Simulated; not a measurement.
# TmK3O8V, r2SCAN: a self-consistent calculation at fixed positions

Program: an electronic-structure code (development build), plane waves with its own PAW datasets. The cell is a crystal's, with a point defect. It was generated, and needn't be a real material.

## Input

Lengths are in Å, energies in eV and positions fractional. Keys for the starting density, mixing and convergence are left out.

```yaml
crystal:
  lattice:
    - [2.957123, 5.337264, 0.014811]
    - [-2.893612, 5.300596, 0.152494]
    - [-0.178052, 0.124914, 7.809523]
  atoms:
    - { symbol: Tm, position: [0.0037, 0.978672, 0.506097] }
    - { symbol: K, position: [0.669294, 0.659622, 0.709339] }
    - { symbol: K, position: [0.344678, 0.316374, 0.286356] }
    - { symbol: O, position: [0.672343, 0.685102, 0.036086] }
    - { symbol: O, position: [0.345154, 0.306528, 0.966875] }
    - { symbol: O, position: [0.175918, 0.657875, 0.676536] }
    - { symbol: O, position: [0.183634, 0.165335, 0.68116] }
    - { symbol: O, position: [0.664515, 0.173739, 0.665102] }
    - { symbol: O, position: [0.838506, 0.338778, 0.314516] }
    - { symbol: O, position: [0.357274, 0.820088, 0.326883] }
    - { symbol: O, position: [0.855005, 0.805817, 0.329833] }
    - { symbol: V, position: [0.359645, 0.312997, 0.730396] }
    - { symbol: K, position: [0.028956, 0.957601, 0.990426] }
kpoints:
  mp_grid: { grid: [4, 4, 3], shift: [0.5, 0.0, 0.5] }
magnetization:
  spin_polarized: false
scf:
  occupations: { method: gaussian, width: 0.0122 }
  lower_state_search: standard
hamiltonian:
  pseudopotentials: { kind: paw }
  xc: r2scan
basis:
  ecutwfc: 500
```

## Result

- Free energy: -25011.0104 eV per cell, -1923.9239 eV per atom (its zero depends on the PAW datasets)
- Energy extrapolated to zero smearing: -25011.0092 eV per cell
- Valence electrons: 111
- k-points at the start of the run: 24
- Spin: not polarised

Electrons near each atom are the smooth valence density's integral over a sphere (radii in Å: Tm 1.40, K 1.40, O 0.95, V 1.40). The spheres may overlap, only waves up to 11 Å⁻¹ are summed, and the values aren't ionic charges.

| Atom | Electrons |
|---|---|
| Tm 1 | 21.01 |
| K 2 | 7.84 |
| K 3 | 7.83 |
| O 4 | 5.18 |
| O 5 | 5.53 |
| O 6 | 5.75 |
| O 7 | 5.66 |
| O 8 | 5.80 |
| O 9 | 5.28 |
| O 10 | 5.29 |
| O 11 | 5.34 |
| V 12 | 14.13 |
| K 13 | 7.78 |

Long-wave Fourier components of the smooth valence density, as its integral over the cell times exp(-iG·r), in electrons:

| h k l | d, Å | Re | Im |
|---|---|---|---|
| 0 0 1 | 7.800 | -22.9 | 12.6 |
| 1 1 0 | 5.317 | 12.1 | 12.1 |
| 1 0 0 | 5.152 | 11.3 | -9.94 |
| 0 1 0 | 5.094 | 14.8 | -5.55 |
| 1 1 1 | 4.460 | -26.5 | -5.54 |
| 0 1 1 | 4.379 | -7.19 | -2.96 |
| 1 0 -1 | 4.350 | -24.6 | 5.59 |
| 1 1 -1 | 4.329 | -9.49 | 0.08 |
| 1 0 1 | 4.249 | -8.84 | -5.26 |
| 0 1 -1 | 4.160 | -24.2 | 2.04 |
| 0 0 2 | 3.900 | -5.07 | -3.73 |
| 1 1 2 | 3.194 | 24.1 | -3.98 |
| 0 1 2 | 3.184 | 22.4 | 11.9 |
| 1 0 -2 | 3.148 | 23.9 | 4.50 |

This state isn't known to be the ground state.
